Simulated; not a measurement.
# Bi4Nd2Au2, r2SCAN: a self-consistent calculation at fixed positions

Program: an electronic-structure code (development build), plane waves with its own PAW datasets. The cell is strained, with displaced atoms. It was generated, and needn't be a real material.

## Input

Lengths are in Å, energies in eV and positions fractional. Keys for the starting density, mixing and convergence are left out.

```yaml
crystal:
  lattice:
    - [4.406857, -0.127419, -0.128663]
    - [-0.127419, 4.616904, -0.017138]
    - [-0.27564, -0.036715, 10.271896]
  atoms:
    - { symbol: Bi, position: [0.268157, 0.246645, 0.814425] }
    - { symbol: Bi, position: [0.804344, 0.774769, 0.203934] }
    - { symbol: Nd, position: [0.769945, 0.750379, 0.753824] }
    - { symbol: Nd, position: [0.238146, 0.237498, 0.233237] }
    - { symbol: Bi, position: [0.780669, 0.27384, 0.524823] }
    - { symbol: Bi, position: [0.230305, 0.768008, 0.49574] }
    - { symbol: Au, position: [0.766654, 0.28378, 0.001149] }
    - { symbol: Au, position: [0.254514, 0.742039, 0.00383] }
kpoints:
  mp_grid: { grid: [4, 4, 2], shift: [0.5, 0.5, 0.5] }
magnetization:
  spin_polarized: false
scf:
  occupations: { method: fermi_dirac, width: 0.0227 }
  lower_state_search: standard
hamiltonian:
  pseudopotentials: { kind: paw }
  xc: r2scan
basis:
  ecutwfc: 500
```

## Result

- Free energy: -90659.9461 eV per cell, -11332.4933 eV per atom (its zero depends on the PAW datasets)
- Energy extrapolated to zero smearing: -90659.9132 eV per cell
- Valence electrons: 126
- k-points at the start of the run: 16
- Spin: not polarised

Electrons near each atom are the smooth valence density's integral over a sphere (radii in Å: Bi 1.40, Nd 1.40, Au 1.40). The spheres may overlap, only waves up to 11 Å⁻¹ are summed, and the values aren't ionic charges.

| Atom | Electrons |
|---|---|
| Bi 1 | 12.98 |
| Bi 2 | 13.01 |
| Nd 3 | 11.55 |
| Nd 4 | 11.58 |
| Bi 5 | 12.93 |
| Bi 6 | 12.92 |
| Au 7 | 17.88 |
| Au 8 | 17.86 |

Long-wave Fourier components of the smooth valence density, as its integral over the cell times exp(-iG·r), in electrons:

| h k l | d, Å | Re | Im |
|---|---|---|---|
| 0 0 1 | 10.259 | 19.6 | 0.76 |
| 0 0 2 | 5.130 | 16.4 | -3.61 |
| 0 1 0 | 4.611 | -1.64 | 0.27 |
| 1 0 0 | 4.397 | 8.87 | -0.76 |
| 0 1 -1 | 4.221 | -6.52 | 0.54 |
| 0 1 1 | 4.191 | 0.86 | -4.10 |
| 1 0 -1 | 4.126 | -0.51 | 1.86 |
| 1 0 1 | 3.961 | -2.29 | -5.44 |
| 0 1 -2 | 3.446 | -12.3 | -0.48 |
| 1 0 -2 | 3.435 | -11.6 | 1.35 |
| 0 0 3 | 3.420 | -9.22 | 4.43 |
| 0 1 2 | 3.413 | 1.11 | -0.90 |
| 1 -1 0 | 3.276 | -10.8 | -5.73 |
| 1 0 2 | 3.249 | 11.7 | -4.35 |

This state isn't known to be the ground state.
